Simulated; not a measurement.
# Si2Ti6B, RPBE: a self-consistent calculation at fixed positions

Program: an electronic-structure code (development build), plane waves with its own PAW datasets. The cell matches entry 1511329 of the Crystallography Open Database, at 1.008 times its volume per atom.

## Input

Lengths are in Å, energies in eV and positions fractional. Keys for the starting density, mixing and convergence are left out.

```yaml
crystal:
  lattice:
    - [3.410106, 5.906475, 0.0]
    - [-3.410106, 5.906475, 0.0]
    - [0.0, 0.0, 3.346893]
  atoms:
    - { symbol: Si, position: [0.3333, 0.3334, 0.5] }
    - { symbol: Si, position: [0.6667, 0.6666, 0.5] }
    - { symbol: Ti, position: [0.5996, 0.4004, 0.0] }
    - { symbol: Ti, position: [0.4004, 0.0, 0.0] }
    - { symbol: Ti, position: [0.0, 0.5996, 0.0] }
    - { symbol: Ti, position: [0.2418, 0.7582, 0.5] }
    - { symbol: Ti, position: [0.7582, 0.0, 0.5] }
    - { symbol: Ti, position: [0.0, 0.2418, 0.5] }
    - { symbol: B, position: [0.0, 0.0, 0.0] }
kpoints:
  mp_grid: { grid: [3, 3, 5], shift: [0.0, 0.0, 0.0] }
magnetization:
  spin_polarized: false
scf:
  occupations: { method: gaussian, width: 0.0554 }
  lower_state_search: "off"
hamiltonian:
  pseudopotentials: { kind: paw }
  xc: rpbe
basis:
  ecutwfc: 420
```

## Result

- Free energy: -16464.8330 eV per cell, -1829.4259 eV per atom (its zero depends on the PAW datasets)
- Energy extrapolated to zero smearing: -16464.8287 eV per cell
- Valence electrons: 83
- k-points at the start of the run: 12
- Spin: not polarised

Electrons near each atom are the smooth valence density's integral over a sphere (radii in Å: Si 1.40, Ti 1.40, B 1.15). The spheres may overlap, only waves up to 11 Å⁻¹ are summed, and the values aren't ionic charges.

| Atom | Electrons |
|---|---|
| Si 1 | 3.62 |
| Si 2 | 3.62 |
| Ti 3 | 10.93 |
| Ti 4 | 10.93 |
| Ti 5 | 10.93 |
| Ti 6 | 11.07 |
| Ti 7 | 11.06 |
| Ti 8 | 11.07 |
| B 9 | 2.83 |

Long-wave Fourier components of the smooth valence density, as its integral over the cell times exp(-iG·r), in electrons:

| h k l | d, Å | Re | Im |
|---|---|---|---|
| 0 1 0 | 5.907 | 4.58 | 0.00 |
| 1 1 0 | 5.907 | 4.58 | 0.00 |
| 1 0 0 | 5.907 | 4.58 | 0.00 |
| 1 -1 0 | 3.410 | -12.9 | -1.85 |
| 1 2 0 | 3.410 | -12.9 | -1.85 |
| 2 1 0 | 3.410 | -12.9 | 1.85 |
| 0 0 1 | 3.347 | -1.32 | 0.00 |
| 0 2 0 | 2.953 | 4.95 | 0.00 |
| 2 2 0 | 2.953 | 4.94 | 0.00 |
| 2 0 0 | 2.953 | 4.94 | 0.00 |
| 0 1 1 | 2.912 | -9.92 | 0.00 |
| 0 1 -1 | 2.912 | -9.92 | 0.00 |
| 1 1 1 | 2.912 | -9.92 | 0.00 |
| 1 1 -1 | 2.912 | -9.92 | 0.00 |

This state isn't known to be the ground state.
